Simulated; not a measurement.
# Sb4As2S4, LDA: a self-consistent calculation at fixed positions

Program: an electronic-structure code (development build), plane waves with its own PAW datasets. The cell is strained, with displaced atoms. It was generated, and needn't be a real material.

## Input

Lengths are in Å, energies in eV and positions fractional. Keys for the starting density, mixing and convergence are left out.

```yaml
crystal:
  lattice:
    - [0.040291, 3.925882, -0.012473]
    - [5.520564, -1.908239, 0.081214]
    - [-0.186048, 1.998053, -11.289559]
  atoms:
    - { symbol: Sb, position: [0.028231, 0.717195, 0.819368] }
    - { symbol: Sb, position: [0.120359, 0.305247, 0.173343] }
    - { symbol: Sb, position: [0.863299, 0.216982, 0.585067] }
    - { symbol: Sb, position: [0.097612, 0.773317, 0.430617] }
    - { symbol: As, position: [0.436499, 0.795816, 0.987274] }
    - { symbol: As, position: [0.605488, 0.241222, 0.0462] }
    - { symbol: S, position: [0.230262, 0.196017, 0.775549] }
    - { symbol: S, position: [0.623381, 0.771003, 0.222381] }
    - { symbol: S, position: [0.677716, 0.795246, 0.560902] }
    - { symbol: S, position: [0.414898, 0.23589, 0.420354] }
kpoints:
  mp_grid: { grid: [5, 3, 2], shift: [0.0, 0.0, 0.5] }
magnetization:
  spin_polarized: false
scf:
  occupations: { method: cold, width: 0.0131 }
  lower_state_search: "off"
hamiltonian:
  pseudopotentials: { kind: paw }
  xc: lda
basis:
  ecutwfc: 420
```

## Result

- Free energy: -38365.7838 eV per cell, -3836.5784 eV per atom (its zero depends on the PAW datasets)
- Energy extrapolated to zero smearing: -38365.7838 eV per cell
- Valence electrons: 114
- k-points at the start of the run: 15
- Spin: not polarised

Electrons near each atom are the smooth valence density's integral over a sphere (radii in Å: Sb 1.40, As 1.40, S 1.32). The spheres may overlap, only waves up to 11 Å⁻¹ are summed, and the values aren't ionic charges.

| Atom | Electrons |
|---|---|
| Sb 1 | 12.95 |
| Sb 2 | 13.15 |
| Sb 3 | 13.05 |
| Sb 4 | 13.37 |
| As 5 | 13.88 |
| As 6 | 14.24 |
| S 7 | 5.08 |
| S 8 | 5.06 |
| S 9 | 5.76 |
| S 10 | 5.23 |

Long-wave Fourier components of the smooth valence density, as its integral over the cell times exp(-iG·r), in electrons:

| h k l | d, Å | Re | Im |
|---|---|---|---|
| 0 0 1 | 11.279 | 7.46 | -2.08 |
| 0 0 2 | 5.640 | 19.6 | -6.51 |
| 0 1 0 | 5.537 | 5.92 | 0.13 |
| 0 1 -1 | 5.035 | 5.85 | -4.07 |
| 0 1 1 | 4.909 | -12.7 | 2.22 |
| 0 1 -2 | 4.016 | 42.5 | 1.97 |
| 0 1 2 | 3.890 | -24.9 | 2.99 |
| 0 0 3 | 3.760 | -9.33 | -7.37 |
| 1 0 0 | 3.676 | 6.74 | -4.01 |
| 1 0 1 | 3.671 | -25.7 | 3.38 |
| 1 -1 1 | 3.638 | -0.32 | -2.10 |
| 1 -1 0 | 3.619 | -15.6 | 0.25 |
| 1 0 -1 | 3.343 | -15.2 | -11.2 |
| 1 0 2 | 3.331 | -3.84 | 12.8 |

This state isn't known to be the ground state.
